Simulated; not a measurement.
# Lu2Zn2, a composed functional: a self-consistent calculation at fixed positions

Program: an electronic-structure code (development build), plane waves with its own PAW datasets. The cell is a known structure type with other elements put in, at an estimated volume, with no exact symmetry. It was generated, and needn't be a real material.

## Input

Lengths are in Å, energies in eV and positions fractional. Keys for the starting density, mixing and convergence are left out.

```yaml
crystal:
  lattice:
    - [7.11377377, 0.08195722, -0.10799352]
    - [0.04097811, 3.55068781, 0.00338095]
    - [-0.05399676, 0.00338095, 3.45329258]
  atoms:
    - { symbol: Lu, position: [0.991797, 0.089354, 0.057214] }
    - { symbol: Lu, position: [0.506301, 0.051339, 0.994423] }
    - { symbol: Zn, position: [0.212407, 0.513578, 0.484091] }
    - { symbol: Zn, position: [0.737761, 0.438952, 0.465975] }
kpoints:
  mp_grid: { grid: [2, 3, 3], shift: [0, 0, 0] }
magnetization:
  spin_polarized: false
scf:
  occupations: { method: fermi_dirac }
hamiltonian:
  pseudopotentials: { kind: paw }
  xc:
    exchange: pbe
    correlation: pbe
    exx: [{ coeff: 0.366, omega: 0.895 }, { coeff: 0.086 }]
basis:
  ecutwfc: 420
```

## Result

The hybrid ran on the mesh above. Its free energy and density were then corrected to a 3×5×5 mesh, by adding the change that a PBE run showed between the two meshes.

- Free energy: -36100.4400 eV per cell, -9025.1100 eV per atom (its zero depends on the PAW datasets)
- Valence electrons: 74
- k-points at the start of the run: 10
- Spin: not polarised

Electrons near each atom are the smooth valence density's integral over a sphere (radii in Å: Lu 1.40, Zn 1.40). The spheres may overlap, only waves up to 11 Å⁻¹ are summed, and the values aren't ionic charges.

| Atom | Electrons |
|---|---|
| Lu 1 | 22.92 |
| Lu 2 | 22.82 |
| Zn 3 | 11.29 |
| Zn 4 | 11.41 |

Long-wave Fourier components of the smooth valence density, as its integral over the cell times exp(-iG·r), in electrons:

| h k l | d, Å | Re | Im |
|---|---|---|---|
| 1 0 0 | 7.110 | 1.77 | 2.38 |
| 2 0 0 | 3.555 | 19.9 | -5.22 |
| 0 1 0 | 3.550 | 15.8 | -18.7 |
| 0 0 1 | 3.452 | 17.7 | -8.75 |
| 1 1 0 | 3.206 | 1.51 | -1.56 |
| 1 -1 0 | 3.147 | -7.90 | 5.18 |
| 1 0 -1 | 3.144 | -3.78 | 8.37 |
| 1 0 1 | 3.068 | -1.18 | -5.30 |
| 2 1 0 | 2.542 | 41.6 | -5.98 |
| 2 0 -1 | 2.516 | 43.5 | 7.37 |
| 2 -1 0 | 2.483 | 40.3 | 15.2 |
| 0 1 1 | 2.478 | 37.3 | -11.9 |
| 0 1 -1 | 2.472 | 43.7 | -8.41 |
| 2 0 1 | 2.439 | 42.5 | 2.25 |

This state isn't known to be the ground state.
